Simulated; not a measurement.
# Ca2CuO3, r2SCAN with spin-orbit coupling: a self-consistent calculation at fixed positions

Program: an electronic-structure code (development build), plane waves with its own PAW datasets. The cell is strained, with displaced atoms. It was generated, and needn't be a real material.

## Input

Lengths are in Å, energies in eV and positions fractional. Keys for the starting density, mixing and convergence are left out.

```yaml
crystal:
  lattice:
    - [0.008131, 0.105339, 3.278085]
    - [0.05228, -3.874816, -0.122147]
    - [6.114881, 1.80008, -1.562702]
  atoms:
    - { symbol: Ca, position: [0.614536, 0.162837, 0.29391] }
    - { symbol: Ca, position: [0.315848, 0.820555, 0.687551] }
    - { symbol: Cu, position: [0.007212, 0.532268, 0.015136], spin: 1, spin_axis: [-0.00468, 0.95999, -0.28] }
    - { symbol: O, position: [0.848244, 0.343905, 0.669561] }
    - { symbol: O, position: [0.176614, 0.662145, 0.319597] }
    - { symbol: O, position: [0.989512, 0.981565, 0.994407] }
kpoints:
  mp_grid: { grid: [6, 5, 3], shift: [0.0, 0.0, 0.0] }
magnetization:
  noncollinear: true
  spin_orbit: true
scf:
  occupations: { method: fermi_dirac, width: 0.079 }
hamiltonian:
  pseudopotentials: { kind: paw_fr }
  xc: r2scan
basis:
  ecutwfc: 500
```

## Result

- Free energy: -11983.4575 eV per cell, -1997.2429 eV per atom (its zero depends on the PAW datasets)
- Energy extrapolated to zero smearing: -11983.4459 eV per cell
- Valence electrons: 57
- k-points at the start of the run: 90
- Spin: spinor wavefunctions
- Total spin moment of the cell: about (0.0, 0.2, -0.1) μB

Electrons near each atom are the smooth valence density's integral over a sphere (radii in Å: Ca 1.40, Cu 1.40, O 0.95). The spheres may overlap, only waves up to 11 Å⁻¹ are summed, and the values aren't ionic charges. The spin moments are the program's own, under a smooth weight round each atom that overlaps its neighbours', so an atom can show some of a neighbour's spin and they needn't add up to the total.

| Atom | Electrons | Spin moment (x, y, z), μB |
|---|---|---|
| Ca 1 | 8.57 | 0.00, 0.00, 0.00 |
| Ca 2 | 8.58 | 0.00, 0.00, 0.00 |
| Cu 3 | 19.29 | 0.00, 0.13, -0.04 |
| O 4 | 5.65 | 0.00, 0.02, -0.01 |
| O 5 | 5.71 | 0.00, 0.03, -0.01 |
| O 6 | 5.74 | 0.00, 0.04, -0.01 |

Long-wave Fourier components of the smooth valence density, as its integral over the cell times exp(-iG·r), in electrons:

| h k l | d, Å | Re | Im |
|---|---|---|---|
| 0 0 1 | 6.143 | 12.5 | -1.93 |
| 0 1 0 | 3.719 | -9.56 | 4.17 |
| 0 1 -1 | 3.661 | -6.74 | 2.31 |
| 1 0 0 | 3.168 | 17.5 | -2.27 |
| 1 0 -1 | 3.158 | 17.8 | -0.77 |
| 0 0 2 | 3.072 | 4.50 | -3.90 |
| 0 1 1 | 2.851 | -10.9 | 3.79 |
| 0 1 -2 | 2.774 | -10.7 | 0.24 |
| 1 -1 0 | 2.581 | -27.0 | -3.44 |
| 1 0 1 | 2.565 | 18.2 | 1.44 |
| 1 0 -2 | 2.549 | 18.6 | 4.04 |
| 1 1 -1 | 2.424 | -25.6 | 1.61 |
| 1 -1 -1 | 2.391 | -1.38 | -3.39 |
| 1 -1 1 | 2.368 | -3.68 | -0.53 |

This state isn't known to be the ground state.
